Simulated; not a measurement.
# H8N4Na4, PBE: a self-consistent calculation at fixed positions

Program: an electronic-structure code (development build), plane waves with its own PAW datasets. The cell matches entry 1527862 of the Crystallography Open Database, at 0.996 times its volume per atom.

## Input

Lengths are in Å, energies in eV and positions fractional. Keys for the starting density, mixing and convergence are left out.

```yaml
crystal:
  lattice:
    - [-4.467849, 0.0, 4.024509]
    - [4.467849, 0.0, 4.024509]
    - [0.0, 5.220229, 4.024509]
  atoms:
    - { symbol: H, position: [0.332, 0.412, 0.886] }
    - { symbol: H, position: [0.298, 0.218, 0.114] }
    - { symbol: H, position: [0.588, 0.668, 0.114] }
    - { symbol: H, position: [0.782, 0.702, 0.886] }
    - { symbol: H, position: [0.418, 0.838, 0.614] }
    - { symbol: H, position: [0.452, 0.032, 0.386] }
    - { symbol: H, position: [0.162, 0.582, 0.386] }
    - { symbol: H, position: [0.968, 0.548, 0.614] }
    - { symbol: "N", position: [0.2365, 0.2365, 0.0] }
    - { symbol: "N", position: [0.7635, 0.7635, 0.0] }
    - { symbol: "N", position: [0.5135, 0.0135, 0.5] }
    - { symbol: "N", position: [0.9865, 0.4865, 0.5] }
    - { symbol: Na, position: [0.8548, 0.8548, 0.2904] }
    - { symbol: Na, position: [0.1452, 0.1452, 0.7096] }
    - { symbol: Na, position: [0.8952, 0.3952, 0.2096] }
    - { symbol: Na, position: [0.6048, 0.1048, 0.7904] }
kpoints:
  mp_grid: { grid: [4, 4, 4], shift: [0.5, 0.5, 0.0] }
magnetization:
  spin_polarized: false
scf:
  occupations: { method: fermi_dirac }
  lower_state_search: "off"
hamiltonian:
  pseudopotentials: { kind: paw }
  xc: pbe
basis:
  ecutwfc: 420
```

## Result

- Free energy: -7612.4516 eV per cell, -475.7782 eV per atom (its zero depends on the PAW datasets)
- Energy extrapolated to zero smearing: -7612.4516 eV per cell
- Valence electrons: 64
- k-points at the start of the run: 15
- Spin: not polarised

Electrons near each atom are the smooth valence density's integral over a sphere (radii in Å: H 0.66, N 1.02, Na 1.40). The spheres may overlap, only waves up to 11 Å⁻¹ are summed, and the values aren't ionic charges.

| Atom | Electrons |
|---|---|
| H 1 | 1.14 |
| H 2 | 1.14 |
| H 3 | 1.14 |
| H 4 | 1.14 |
| H 5 | 1.14 |
| H 6 | 1.14 |
| H 7 | 1.14 |
| H 8 | 1.14 |
| N 9 | 5.42 |
| N 10 | 5.42 |
| N 11 | 5.42 |
| N 12 | 5.42 |
| Na 13 | 8.37 |
| Na 14 | 8.37 |
| Na 15 | 8.37 |
| Na 16 | 8.37 |

Long-wave Fourier components of the smooth valence density, as its integral over the cell times exp(-iG·r), in electrons:

| h k l | d, Å | Re | Im |
|---|---|---|---|
| 0 1 0 | 5.189 | 9.17 | -9.17 |
| 0 1 1 | 5.189 | 9.17 | 9.17 |
| 1 0 0 | 5.189 | 9.17 | 9.17 |
| 1 0 1 | 5.189 | 9.17 | -9.17 |
| 1 -1 1 | 3.394 | 12.2 | 0.00 |
| 1 -1 -1 | 3.394 | 12.2 | 0.00 |
| 1 1 0 | 3.187 | -24.5 | 0.00 |
| 1 1 2 | 3.187 | -24.5 | 0.00 |
| 0 1 2 | 3.008 | -11.7 | 11.7 |
| 0 1 -1 | 3.008 | -11.7 | -11.7 |
| 1 0 2 | 3.008 | -11.7 | -11.7 |
| 1 0 -1 | 3.008 | -11.7 | 11.7 |
| 0 2 1 | 2.990 | 9.83 | 0.00 |
| 2 0 1 | 2.990 | 9.83 | 0.00 |

This state isn't known to be the ground state.
